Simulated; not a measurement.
# IYbBi2O4, PBE: a self-consistent calculation at fixed positions

Program: an electronic-structure code (development build), plane waves with its own PAW datasets. The cell matches entry 1526555 of the Crystallography Open Database, at 1.031 times its volume per atom.

## Input

Lengths are in Å, energies in eV and positions fractional. Keys for the starting density, mixing and convergence are left out.

```yaml
crystal:
  lattice:
    - [3.914803, 0.0, 0.0]
    - [0.0, 3.914803, 0.0]
    - [0.0, 0.0, 9.646074]
  atoms:
    - { symbol: I, position: [0.0, 0.0, 0.5] }
    - { symbol: Yb, position: [0.0, 0.0, 0.0] }
    - { symbol: Bi, position: [0.5, 0.5, 0.7429] }
    - { symbol: Bi, position: [0.5, 0.5, 0.2571] }
    - { symbol: O, position: [0.5, 0.0, 0.862] }
    - { symbol: O, position: [0.0, 0.5, 0.862] }
    - { symbol: O, position: [0.5, 0.0, 0.138] }
    - { symbol: O, position: [0.0, 0.5, 0.138] }
kpoints:
  mp_grid: { grid: [5, 5, 2], shift: [0.0, 0.0, 0.5] }
magnetization:
  spin_polarized: false
scf:
  occupations: { method: fermi_dirac }
  lower_state_search: "off"
hamiltonian:
  pseudopotentials: { kind: paw }
  xc: pbe
basis:
  ecutwfc: 420
```

## Result

- Free energy: -48374.4337 eV per cell, -6046.8042 eV per atom (its zero depends on the PAW datasets)
- Energy extrapolated to zero smearing: -48374.3017 eV per cell
- Valence electrons: 95
- k-points at the start of the run: 6
- Spin: not polarised

Electrons near each atom are the smooth valence density's integral over a sphere (radii in Å: I 1.40, Yb 1.40, Bi 1.40, O 0.95). The spheres may overlap, only waves up to 11 Å⁻¹ are summed, and the values aren't ionic charges.

| Atom | Electrons |
|---|---|
| I 1 | 15.13 |
| Yb 2 | 22.03 |
| Bi 3 | 12.69 |
| Bi 4 | 12.69 |
| O 5 | 5.66 |
| O 6 | 5.66 |
| O 7 | 5.66 |
| O 8 | 5.66 |

Long-wave Fourier components of the smooth valence density, as its integral over the cell times exp(-iG·r), in electrons:

| h k l | d, Å | Re | Im |
|---|---|---|---|
| 0 0 1 | 9.646 | 20.8 | 0.00 |
| 0 0 2 | 4.823 | 7.96 | 0.00 |
| 0 1 0 | 3.915 | 11.3 | 0.00 |
| 1 0 0 | 3.915 | 11.3 | 0.00 |
| 0 1 1 | 3.627 | 7.30 | 0.00 |
| 0 1 -1 | 3.627 | 7.30 | 0.00 |
| 1 0 1 | 3.627 | 7.30 | 0.00 |
| 1 0 -1 | 3.627 | 7.30 | 0.00 |
| 0 0 3 | 3.215 | -7.59 | 0.00 |
| 0 1 2 | 3.039 | 42.6 | 0.00 |
| 0 1 -2 | 3.039 | 42.6 | 0.00 |
| 1 0 2 | 3.039 | 42.6 | 0.00 |
| 1 0 -2 | 3.039 | 42.6 | 0.00 |
| 1 1 0 | 2.768 | 22.2 | 0.00 |

This state isn't known to be the ground state.
